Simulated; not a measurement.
# Cu2S4SnFe, PBEsol: a self-consistent calculation at fixed positions

Program: an electronic-structure code (development build), plane waves with its own PAW datasets. The cell matches entry 1521529 of the Crystallography Open Database, at 0.977 times its volume per atom.

## Input

Lengths are in Å, energies in eV and positions fractional. Keys for the starting density, mixing and convergence are left out.

```yaml
crystal:
  lattice:
    - [5.37152966, 0.0, 0.0]
    - [0.0, 5.37152966, 0.0]
    - [0.0, 0.0, 5.37152966]
  atoms:
    - { symbol: Cu, position: [0.0, 0.5, 0.5003] }
    - { symbol: Cu, position: [0.5, 0.0, 0.4997] }
    - { symbol: S, position: [0.2552, 0.2551, 0.2554] }
    - { symbol: S, position: [0.2551, 0.7448, 0.7446] }
    - { symbol: S, position: [0.7448, 0.7449, 0.2554] }
    - { symbol: S, position: [0.7449, 0.2552, 0.7446] }
    - { symbol: Sn, position: [0.0, 0.0, 0.0] }
    - { symbol: Fe, position: [0.5, 0.5, 0.0] }
kpoints:
  mp_grid: { grid: [4, 4, 4], shift: [0.0, 0.0, 0.0] }
magnetization:
  spin_polarized: false
scf:
  occupations: { method: fermi_dirac }
  lower_state_search: "off"
hamiltonian:
  pseudopotentials: { kind: paw }
  xc: pbesol
basis:
  ecutwfc: 420
```

## Result

- Free energy: -27117.2024 eV per cell, -3389.6503 eV per atom (its zero depends on the PAW datasets)
- Energy extrapolated to zero smearing: -27117.0716 eV per cell
- Valence electrons: 92
- k-points at the start of the run: 18
- Spin: not polarised

Electrons near each atom are the smooth valence density's integral over a sphere (radii in Å: Cu 1.40, S 1.32, Sn 1.40, Fe 1.40). The spheres may overlap, only waves up to 11 Å⁻¹ are summed, and the values aren't ionic charges.

| Atom | Electrons |
|---|---|
| Cu 1 | 18.73 |
| Cu 2 | 18.73 |
| S 3 | 5.46 |
| S 4 | 5.46 |
| S 5 | 5.46 |
| S 6 | 5.46 |
| Sn 7 | 12.58 |
| Fe 8 | 15.74 |

Long-wave Fourier components of the smooth valence density, as the integral over the cell of the density times exp(-iG·r), in electrons:

| h k l | d, Å | Re | Im |
|---|---|---|---|
| 0 0 1 | 5.372 | -9.63 | 0.00 |
| 0 1 0 | 5.372 | -3.44 | 0.00 |
| 1 0 0 | 5.372 | -3.44 | 0.00 |
| 0 1 1 | 3.798 | -3.21 | -0.06 |
| 0 1 -1 | 3.798 | -3.21 | 0.06 |
| 1 0 1 | 3.798 | -3.21 | 0.06 |
| 1 0 -1 | 3.798 | -3.21 | -0.06 |
| 1 1 0 | 3.798 | -9.49 | 0.00 |
| 1 -1 0 | 3.798 | -9.49 | 0.00 |
| 1 1 1 | 3.101 | 49.5 | 11.0 |
| 1 1 -1 | 3.101 | 49.5 | -11.0 |
| 1 -1 1 | 3.101 | 49.5 | -11.0 |
| 1 -1 -1 | 3.101 | 49.5 | 11.0 |
| 0 0 2 | 2.686 | 37.2 | 0.00 |

This state isn't known to be the ground state. Spin polarisation was switched off, and a magnetic state may lie much lower.
